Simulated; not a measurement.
# Cs2YCl6Na, PBEsol: a self-consistent calculation at fixed positions

Program: an electronic-structure code (development build), plane waves with its own PAW datasets. The cell is strained, with displaced atoms. It was generated, and needn't be a real material.

## Input

Lengths are in Å, energies in eV and positions fractional. Keys for the starting density, mixing and convergence are left out.

```yaml
crystal:
  lattice:
    - [0.027455, 5.262481, 5.360557]
    - [5.312349, 0.028001, 5.360011]
    - [5.258721, 5.208308, 0.081628]
  atoms:
    - { symbol: Cs, position: [0.261948, 0.220086, 0.27668] }
    - { symbol: Cs, position: [0.823293, 0.697398, 0.73138] }
    - { symbol: "Y", position: [0.99096, 0.988717, 0.998321] }
    - { symbol: Cl, position: [0.742199, 0.236328, 0.255685] }
    - { symbol: Cl, position: [0.255366, 0.714676, 0.271118] }
    - { symbol: Cl, position: [0.231433, 0.736119, 0.792421] }
    - { symbol: Cl, position: [0.700555, 0.282535, 0.799337] }
    - { symbol: Cl, position: [0.223356, 0.303801, 0.734107] }
    - { symbol: Cl, position: [0.751833, 0.81595, 0.175567] }
    - { symbol: Na, position: [0.480375, 0.506281, 0.51723] }
kpoints:
  mp_grid: { grid: [3, 3, 3], shift: [0.0, 0.5, 0.0] }
magnetization:
  spin_polarized: false
scf:
  occupations: { method: fermi_dirac, width: 0.1123 }
  lower_state_search: "off"
hamiltonian:
  pseudopotentials: { kind: paw }
  xc: pbesol
total_charge: 2
basis:
  ecutwfc: 420
```

## Result

- Free energy: -22831.7923 eV per cell, -2283.1792 eV per atom (its zero depends on the PAW datasets)
- Energy extrapolated to zero smearing: -22831.5354 eV per cell
- Valence electrons: 78
- k-points at the start of the run: 14
- Spin: not polarised

Electrons near each atom are the smooth valence density's integral over a sphere (radii in Å: Cs 1.40, Y 1.40, Cl 1.28, Na 1.40). The spheres may overlap, only waves up to 11 Å⁻¹ are summed, and the values aren't ionic charges.

| Atom | Electrons |
|---|---|
| Cs 1 | 6.64 |
| Cs 2 | 6.66 |
| Y 3 | 9.07 |
| Cl 4 | 6.04 |
| Cl 5 | 6.05 |
| Cl 6 | 6.16 |
| Cl 7 | 6.08 |
| Cl 8 | 6.06 |
| Cl 9 | 6.26 |
| Na 10 | 8.41 |

Long-wave Fourier components of the smooth valence density, as its integral over the cell times exp(-iG·r), in electrons:

| h k l | d, Å | Re | Im |
|---|---|---|---|
| 1 1 1 | 6.138 | 2.64 | 1.31 |
| 1 0 0 | 6.096 | 2.53 | -1.33 |
| 0 1 0 | 6.095 | -2.45 | 0.53 |
| 0 0 1 | 6.013 | 3.22 | 1.20 |
| 1 1 0 | 5.319 | 15.4 | 8.75 |
| 0 1 1 | 5.271 | 14.7 | -5.80 |
| 1 0 1 | 5.221 | 14.8 | 8.27 |
| 1 2 1 | 3.773 | 13.2 | 4.88 |
| 2 1 1 | 3.755 | 12.7 | -0.67 |
| 1 -1 0 | 3.719 | 11.5 | -0.18 |
| 1 0 -1 | 3.716 | 12.3 | 2.85 |
| 1 1 2 | 3.700 | 13.3 | 5.53 |
| 0 1 -1 | 3.697 | 14.8 | 8.70 |
| 2 2 1 | 3.225 | 0.37 | 1.47 |

This state isn't known to be the ground state.
